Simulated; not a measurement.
# SiOBSeNH6, r2SCAN: a self-consistent calculation at fixed positions

Program: an electronic-structure code (development build), plane waves with its own PAW datasets. The system is an isolated atom, molecule or cluster in a periodic box.

## Input

Lengths are in Å, energies in eV and positions fractional. Keys for the starting density, mixing and convergence are left out.

```yaml
crystal:
  lattice:
    - [13.679399, 0.0, 0.0]
    - [0.0, 13.948641, 0.0]
    - [0.0, 0.0, 12.63563]
  atoms:
    - { symbol: Si, position: [0.438234892, 0.588473423, 0.563415011] }
    - { symbol: O, position: [0.451469016, 0.559013606, 0.426276334] }
    - { symbol: B, position: [0.561546302, 0.570506038, 0.40667253] }
    - { symbol: Se, position: [0.657468252, 0.455280403, 0.440889946] }
    - { symbol: "N", position: [0.556806804, 0.356105367, 0.428410583] }
    - { symbol: H, position: [0.50537511, 0.664079949, 0.592945025] }
    - { symbol: H, position: [0.454284474, 0.507130388, 0.62917335] }
    - { symbol: H, position: [0.342531748, 0.627338731, 0.577968828] }
    - { symbol: H, position: [0.591507616, 0.638436759, 0.37082665] }
    - { symbol: H, position: [0.545280182, 0.335920051, 0.504325835] }
    - { symbol: H, position: [0.498641926, 0.389339712, 0.401243941] }
kpoints:
  mp_grid: { grid: [1, 1, 1], shift: [0.0, 0.0, 0.0] }
magnetization:
  spin_polarized: false
scf:
  occupations: { method: fermi_dirac }
  lower_state_search: "off"
hamiltonian:
  pseudopotentials: { kind: paw }
  xc: r2scan
basis:
  ecutwfc: 500
```

## Result

- Free energy: -7322.5414 eV per cell, -665.6856 eV per atom (its zero depends on the PAW datasets)
- Energy extrapolated to zero smearing: -7322.5414 eV per cell
- Valence electrons: 40
- k-points at the start of the run: 1
- Spin: not polarised

Electrons near each atom are the smooth valence density's integral over a sphere (radii in Å: Si 1.40, O 0.95, B 1.15, Se 1.40, N 1.02, H 0.66). The spheres may overlap, only waves up to 11 Å⁻¹ are summed, and the values aren't ionic charges.

| Atom | Electrons |
|---|---|
| Si 1 | 4.39 |
| O 2 | 5.77 |
| B 3 | 3.19 |
| Se 4 | 15.10 |
| N 5 | 5.27 |
| H 6 | 0.76 |
| H 7 | 0.77 |
| H 8 | 0.77 |
| H 9 | 0.85 |
| H 10 | 0.98 |
| H 11 | 1.03 |

Long-wave Fourier components of the smooth valence density, as its integral over the cell times exp(-iG·r), in electrons:

| h k l | d, Å | Re | Im |
|---|---|---|---|
| 0 1 0 | 13.949 | -33.4 | -2.01 |
| 1 0 0 | 13.679 | -30.1 | 12.5 |
| 0 0 1 | 12.636 | -34.7 | -10.2 |
| 1 1 0 | 9.767 | 30.8 | -10.6 |
| 1 -1 0 | 9.767 | 18.4 | -11.8 |
| 0 1 1 | 9.365 | 26.1 | 11.1 |
| 0 1 -1 | 9.365 | 32.1 | -6.62 |
| 1 0 1 | 9.282 | 32.5 | -3.84 |
| 1 0 -1 | 9.282 | 19.4 | -18.6 |
| 1 1 1 | 7.727 | -30.5 | 1.81 |
| 1 1 -1 | 7.727 | -23.4 | 16.6 |
| 1 -1 1 | 7.727 | -23.3 | 5.96 |
| 1 -1 -1 | 7.727 | -7.86 | 16.1 |
| 0 2 0 | 6.974 | 18.6 | 2.69 |

This state isn't known to be the ground state.
